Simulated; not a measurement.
# BaIr2Ge2, r2SCAN0: a self-consistent calculation at fixed positions

Program: an electronic-structure code (development build), plane waves with its own PAW datasets. The cell is a known structure type with other elements put in, then strained and with its atoms displaced. It was generated, and needn't be a real material.

## Input

Lengths are in Å, energies in eV and positions fractional. Keys for the starting density, mixing and convergence are left out.

```yaml
crystal:
  lattice:
    - [0.009997, 4.342894, -0.009674]
    - [4.381922, 0.009997, 0.020337]
    - [2.172284, 2.187708, -5.155273]
  atoms:
    - { symbol: Ba, position: [0.981745, 0.007484, 0.996287] }
    - { symbol: Ir, position: [0.756801, 0.254236, 0.475968] }
    - { symbol: Ir, position: [0.24653, 0.786731, 0.505188] }
    - { symbol: Ge, position: [0.386973, 0.361226, 0.278057] }
    - { symbol: Ge, position: [0.624953, 0.62883, 0.74563] }
kpoints:
  mp_grid: { grid: [3, 3, 2], shift: [0, 0, 0] }
magnetization:
  spin_polarized: false
scf:
  occupations: { method: cold, width: 0.0125 }
hamiltonian:
  pseudopotentials: { kind: paw }
  xc: r2scan0
basis:
  ecutwfc: 500
```

## Result

The hybrid ran on the mesh above. Its free energy and density were then corrected to a 5×5×4 mesh, by adding the change that an r2SCAN run showed between the two meshes.

- Free energy: -38461.0318 eV per cell, -7692.2064 eV per atom (its zero depends on the PAW datasets)
- Valence electrons: 72
- k-points at the start of the run: 10
- Spin: not polarised

Electrons near each atom are the smooth valence density's integral over a sphere (radii in Å: Ba 1.40, Ir 1.40, Ge 1.40). The spheres may overlap, only waves up to 11 Å⁻¹ are summed, and the values aren't ionic charges.

| Atom | Electrons |
|---|---|
| Ba 1 | 7.46 |
| Ir 2 | 16.14 |
| Ir 3 | 16.12 |
| Ge 4 | 13.55 |
| Ge 5 | 13.21 |

Long-wave Fourier components of the smooth valence density, as the integral over the cell of the density times exp(-iG·r), in electrons:

| h k l | d, Å | Re | Im |
|---|---|---|---|
| 0 0 1 | 5.160 | -23.8 | -1.33 |
| 0 1 0 | 4.047 | -7.03 | -1.04 |
| 0 1 1 | 4.020 | -14.6 | 0.86 |
| 1 0 1 | 4.009 | -6.54 | 2.29 |
| 1 0 0 | 3.997 | -10.2 | 1.21 |
| 1 1 1 | 3.092 | 2.86 | 0.37 |
| 1 -1 0 | 3.077 | 2.83 | -3.22 |
| 0 1 -1 | 2.718 | 17.2 | 1.41 |
| 1 0 2 | 2.703 | 15.2 | -2.72 |
| 0 1 2 | 2.694 | 22.1 | -1.77 |
| 1 0 -1 | 2.691 | 14.0 | 0.89 |
| 1 1 0 | 2.656 | 19.6 | -2.24 |
| 1 -1 1 | 2.654 | 16.3 | 4.10 |
| 1 1 2 | 2.648 | 16.2 | 0.46 |

This state isn't known to be the ground state.
